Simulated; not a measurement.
# Se4TiZr, r2SCAN: a self-consistent calculation at fixed positions

Program: an electronic-structure code (development build), plane waves with its own PAW datasets. The cell is disordered. It was generated, and needn't be a real material.

## Input

Lengths are in Å, energies in eV and positions fractional. Keys for the starting density, mixing and convergence are left out.

```yaml
crystal:
  lattice:
    - [4.7683, 0.632245, -0.30682]
    - [0.693978, 5.424437, -0.133279]
    - [-0.687623, 0.319503, 5.574686]
  atoms:
    - { symbol: Se, position: [0.307575, 0.099403, 0.531971] }
    - { symbol: Se, position: [0.054319, 0.698195, 0.46134] }
    - { symbol: Ti, position: [0.543482, 0.849392, 0.070187] }
    - { symbol: Se, position: [0.935716, 0.010756, 0.803291] }
    - { symbol: Se, position: [0.732705, 0.23614, 0.359474] }
    - { symbol: Zr, position: [0.154311, 0.441999, 0.004404] }
kpoints:
  mp_grid: { grid: [4, 4, 3], shift: [0.5, 0.0, 0.0] }
magnetization:
  spin_polarized: false
scf:
  occupations: { method: methfessel_paxton, width: 0.0329 }
  lower_state_search: "off"
hamiltonian:
  pseudopotentials: { kind: paw }
  xc: r2scan
basis:
  ecutwfc: 500
```

## Result

- Free energy: -28610.6713 eV per cell, -4768.4452 eV per atom (its zero depends on the PAW datasets)
- Energy extrapolated to zero smearing: -28610.6711 eV per cell
- Valence electrons: 88
- k-points at the start of the run: 24
- Spin: not polarised

Electrons near each atom are the smooth valence density's integral over a sphere (radii in Å: Se 1.40, Ti 1.40, Zr 1.40). The spheres may overlap, only waves up to 11 Å⁻¹ are summed, and the values aren't ionic charges.

| Atom | Electrons |
|---|---|
| Se 1 | 14.98 |
| Se 2 | 14.96 |
| Ti 3 | 10.45 |
| Se 4 | 15.09 |
| Se 5 | 14.95 |
| Zr 6 | 9.73 |

Long-wave Fourier components of the smooth valence density, as its integral over the cell times exp(-iG·r), in electrons:

| h k l | d, Å | Re | Im |
|---|---|---|---|
| 0 0 1 | 5.526 | -13.3 | -2.77 |
| 0 1 0 | 5.275 | 19.1 | -4.94 |
| 1 0 0 | 4.575 | 14.4 | -2.82 |
| 1 1 0 | 4.022 | 0.96 | 11.4 |
| 0 1 1 | 3.946 | -6.68 | 19.0 |
| 1 0 -1 | 3.901 | -12.7 | -6.40 |
| 0 1 -1 | 3.697 | -3.17 | -5.05 |
| 1 1 -1 | 3.446 | -5.62 | -8.29 |
| 1 0 1 | 3.239 | 1.24 | 15.5 |
| 1 1 1 | 3.088 | -4.34 | -3.40 |
| 1 -1 0 | 3.077 | -9.00 | -1.99 |
| 1 -1 -1 | 2.898 | 11.8 | 10.8 |
| 0 0 2 | 2.763 | 18.3 | 11.6 |
| 0 2 0 | 2.638 | -3.04 | -9.25 |

This state isn't known to be the ground state.
